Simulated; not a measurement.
# Cu2Cr4O8, r2SCAN +U: a self-consistent calculation at fixed positions

Program: an electronic-structure code (development build), plane waves with its own PAW datasets. The cell matches entry 2006190 of the Crystallography Open Database, at 1.006 times its volume per atom.

## Input

Lengths are in Å, energies in eV and positions fractional. Keys for the starting density, mixing and convergence are left out.

```yaml
crystal:
  lattice:
    - [-3.023304, 3.023304, 3.902473]
    - [3.023304, -3.023304, 3.902473]
    - [3.023304, 3.023304, -3.902473]
  atoms:
    - { symbol: Cu, position: [0.125, 0.875, 0.25] }
    - { symbol: Cu, position: [0.875, 0.125, 0.75] }
    - { symbol: Cr, position: [0.0, 0.5, 0.5] }
    - { symbol: Cr, position: [0.5, 0.5, 0.5] }
    - { symbol: Cr, position: [0.5, 0.5, 0.0] }
    - { symbol: Cr, position: [0.5, 0.0, 0.0] }
    - { symbol: O, position: [0.7152, 0.248, 0.4672] }
    - { symbol: O, position: [0.248, 0.2808, 0.5328] }
    - { symbol: O, position: [0.2808, 0.248, 0.0328] }
    - { symbol: O, position: [0.248, 0.7152, 0.9672] }
    - { symbol: O, position: [0.2848, 0.752, 0.5328] }
    - { symbol: O, position: [0.752, 0.2848, 0.0328] }
    - { symbol: O, position: [0.7192, 0.752, 0.9672] }
    - { symbol: O, position: [0.752, 0.7192, 0.4672] }
kpoints:
  mp_grid: { grid: [4, 4, 4], shift: [0.0, 0.0, 0.0] }
magnetization:
  spin_polarized: false
scf:
  occupations: { method: fermi_dirac }
  lower_state_search: "off"
hamiltonian:
  pseudopotentials: { kind: paw }
  xc: r2scan
  hubbard:
    projectors: all-electron-ortho-atomic
    sites: [{ species: Cu, l: d, u: 7.54, j: 0.89 }]
basis:
  ecutwfc: 500
```

## Result

- Free energy: -31339.1508 eV per cell, -2238.5108 eV per atom (its zero depends on the PAW datasets)
- Energy extrapolated to zero smearing: -31338.8287 eV per cell
- Valence electrons: 142
- k-points at the start of the run: 13
- Spin: not polarised

Electrons near each atom are the smooth valence density's integral over a sphere (radii in Å: Cu 1.40, Cr 1.40, O 0.95). The spheres may overlap, only waves up to 11 Å⁻¹ are summed, and the values aren't ionic charges.

| Atom | Electrons |
|---|---|
| Cu 1 | 19.06 |
| Cu 2 | 19.06 |
| Cr 3 | 14.06 |
| Cr 4 | 14.06 |
| Cr 5 | 14.06 |
| Cr 6 | 14.06 |
| O 7 | 5.73 |
| O 8 | 5.73 |
| O 9 | 5.73 |
| O 10 | 5.73 |
| O 11 | 5.73 |
| O 12 | 5.73 |
| O 13 | 5.73 |
| O 14 | 5.73 |

Eigenvalues of the Hubbard occupation matrices (for one spin):

- Cu 1 3d: 0.94 0.98 0.98 0.99 0.99
- Cu 2 3d: 0.94 0.98 0.98 0.99 0.99

Long-wave Fourier components of the smooth valence density, as its integral over the cell times exp(-iG·r), in electrons:

| h k l | d, Å | Re | Im |
|---|---|---|---|
| 0 1 0 | 4.780 | -3.26 | 0.00 |
| 0 1 -1 | 4.780 | 3.26 | 0.00 |
| 1 0 0 | 4.780 | -3.26 | 0.00 |
| 1 0 -1 | 4.780 | -3.26 | 0.00 |
| 1 -1 1 | 3.023 | -30.9 | 0.00 |
| 1 -1 -1 | 3.023 | 30.9 | 0.00 |
| 0 2 -1 | 2.882 | -28.5 | 0.00 |
| 1 1 0 | 2.882 | 28.5 | 0.00 |
| 1 1 -2 | 2.882 | -28.5 | 0.00 |
| 2 0 -1 | 2.882 | 28.5 | 0.00 |
| 0 1 1 | 2.555 | 32.2 | 0.00 |
| 0 1 -2 | 2.555 | -32.2 | 0.00 |
| 1 0 1 | 2.555 | -32.2 | 0.00 |
| 1 0 -2 | 2.555 | -32.2 | 0.00 |

This state isn't known to be the ground state.
